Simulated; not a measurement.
# S4Tl2In2, PBE: a self-consistent calculation at fixed positions

Program: an electronic-structure code (development build), plane waves with its own PAW datasets. The cell matches entry 7222901 of the Crystallography Open Database, at 1.036 times its volume per atom.

## Input

Lengths are in Å, energies in eV and positions fractional. Keys for the starting density, mixing and convergence are left out.

```yaml
crystal:
  lattice:
    - [3.875839, 0.0, 0.0]
    - [-1.93792, 3.356578, 0.0]
    - [0.0, 0.0, 15.058091]
  atoms:
    - { symbol: S, position: [0.3333, 0.6667, 0.595] }
    - { symbol: S, position: [0.6666, 0.3333, 0.095] }
    - { symbol: S, position: [0.3333, 0.6667, 0.905] }
    - { symbol: S, position: [0.6667, 0.3334, 0.405] }
    - { symbol: Tl, position: [0.3333, 0.6667, 0.25] }
    - { symbol: Tl, position: [0.6666, 0.3333, 0.75] }
    - { symbol: In, position: [0.0, 0.0, 0.0] }
    - { symbol: In, position: [0.0, 0.0, 0.5] }
kpoints:
  mp_grid: { grid: [5, 5, 2], shift: [0.0, 0.0, 0.5] }
magnetization:
  spin_polarized: false
scf:
  occupations: { method: fermi_dirac }
  lower_state_search: "off"
hamiltonian:
  pseudopotentials: { kind: paw }
  xc: pbe
basis:
  ecutwfc: 420
```

## Result

- Free energy: -37696.4271 eV per cell, -4712.0534 eV per atom (its zero depends on the PAW datasets)
- Energy extrapolated to zero smearing: -37696.4267 eV per cell
- Valence electrons: 76
- k-points at the start of the run: 25
- Spin: not polarised

Electrons near each atom are the smooth valence density's integral over a sphere (radii in Å: S 1.32, Tl 1.40, In 1.40). The spheres may overlap, only waves up to 11 Å⁻¹ are summed, and the values aren't ionic charges.

| Atom | Electrons |
|---|---|
| S 1 | 5.29 |
| S 2 | 5.29 |
| S 3 | 5.29 |
| S 4 | 5.29 |
| Tl 5 | 11.15 |
| Tl 6 | 11.15 |
| In 7 | 11.37 |
| In 8 | 11.37 |

Long-wave Fourier components of the smooth valence density, as the integral over the cell of the density times exp(-iG·r), in electrons:

| h k l | d, Å | Re | Im |
|---|---|---|---|
| 0 0 2 | 7.529 | 8.14 | 0.00 |
| 0 0 4 | 3.764 | 24.0 | 0.00 |
| 0 1 0 | 3.357 | 2.33 | 0.00 |
| 1 -1 0 | 3.357 | 2.33 | 0.00 |
| 1 0 0 | 3.357 | 2.33 | 0.00 |
| 0 1 1 | 3.276 | 7.11 | 0.00 |
| 0 1 -1 | 3.276 | -7.11 | 0.00 |
| 1 -1 1 | 3.276 | 7.11 | 0.00 |
| 1 -1 -1 | 3.276 | -7.11 | 0.00 |
| 1 0 1 | 3.276 | -7.11 | 0.00 |
| 1 0 -1 | 3.276 | 7.11 | 0.00 |
| 0 1 2 | 3.066 | 20.4 | 0.00 |
| 0 1 -2 | 3.066 | 20.4 | 0.00 |
| 1 -1 2 | 3.066 | 20.4 | 0.00 |

This state isn't known to be the ground state.
